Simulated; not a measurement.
# F6CuSn, PBE with spin-orbit coupling: a self-consistent calculation at fixed positions

Program: an electronic-structure code (development build), plane waves with its own PAW datasets. The cell is strained, with displaced atoms. It was generated, and needn't be a real material.

## Input

Lengths are in Å, energies in eV and positions fractional. Keys for the starting density, mixing and convergence are left out.

```yaml
crystal:
  lattice:
    - [2.700202, 4.263292, 0.084502]
    - [-2.548159, 4.17551, 0.138676]
    - [-2.647488, 1.47828, 4.52823]
  atoms:
    - { symbol: F, position: [0.410515, 0.561184, 0.254881] }
    - { symbol: F, position: [0.012623, 0.166897, 0.249804] }
    - { symbol: F, position: [0.813797, 0.779995, 0.234516] }
    - { symbol: F, position: [0.565084, 0.447992, 0.747006] }
    - { symbol: F, position: [0.010612, 0.814226, 0.756626] }
    - { symbol: F, position: [0.166897, 0.260576, 0.732471] }
    - { symbol: Cu, position: [0.492167, 0.995559, 0.491299], spin: 1, spin_axis: [-0.4858, 0.27126, 0.83091] }
    - { symbol: Sn, position: [0.008404, 0.99289, 0.997309] }
kpoints:
  mp_grid: { grid: [4, 5, 4], shift: [0.5, 0.0, 0.5] }
magnetization:
  noncollinear: true
  spin_orbit: true
scf:
  occupations: { method: fermi_dirac }
hamiltonian:
  pseudopotentials: { kind: paw_fr }
  xc: pbe
basis:
  ecutwfc: 420
```

## Result

- Free energy: -17499.3190 eV per cell, -2187.4149 eV per atom (its zero depends on the PAW datasets)
- Energy extrapolated to zero smearing: -17499.2671 eV per cell
- Valence electrons: 75
- k-points at the start of the run: 80
- Spin: spinor wavefunctions
- Total spin moment of the cell: about (0.5, -0.7, 0.6) μB

Electrons near each atom are the smooth valence density's integral over a sphere (radii in Å: F 0.96, Cu 1.40, Sn 1.40). The spheres may overlap, only waves up to 11 Å⁻¹ are summed, and the values aren't ionic charges. The spin moments are the program's own, under a smooth weight round each atom that overlaps its neighbours', so an atom can show some of a neighbour's spin and they needn't add up to the total.

| Atom | Electrons | Spin moment (x, y, z), μB |
|---|---|---|
| F 1 | 6.74 | 0.03, -0.04, 0.03 |
| F 2 | 6.71 | 0.03, -0.04, 0.03 |
| F 3 | 6.79 | 0.02, -0.02, 0.02 |
| F 4 | 6.68 | 0.05, -0.07, 0.06 |
| F 5 | 6.73 | 0.02, -0.03, 0.03 |
| F 6 | 6.75 | 0.02, -0.02, 0.02 |
| Cu 7 | 17.69 | 0.30, -0.44, 0.37 |
| Sn 8 | 13.57 | 0.01, -0.01, 0.01 |

Long-wave Fourier components of the smooth valence density, as its integral over the cell times exp(-iG·r), in electrons:

| h k l | d, Å | Re | Im |
|---|---|---|---|
| 0 0 1 | 4.458 | -6.11 | -0.72 |
| 1 0 0 | 4.298 | 1.03 | -2.75 |
| 0 1 1 | 4.224 | 0.00 | -1.60 |
| 1 1 0 | 3.959 | 0.85 | -0.09 |
| 1 0 -1 | 3.733 | 20.1 | 0.20 |
| 1 1 1 | 3.653 | 21.1 | 2.76 |
| 0 1 0 | 3.591 | 19.3 | 1.38 |
| 0 1 2 | 2.720 | 24.7 | 1.91 |
| 1 0 1 | 2.701 | 25.7 | 2.34 |
| 1 -1 -1 | 2.623 | 8.02 | -0.80 |
| 1 1 -1 | 2.554 | 22.9 | 0.96 |
| 2 1 0 | 2.514 | 8.16 | -0.06 |
| 1 2 1 | 2.440 | 6.26 | 3.00 |
| 1 1 2 | 2.314 | -11.7 | -1.16 |

This state isn't known to be the ground state.
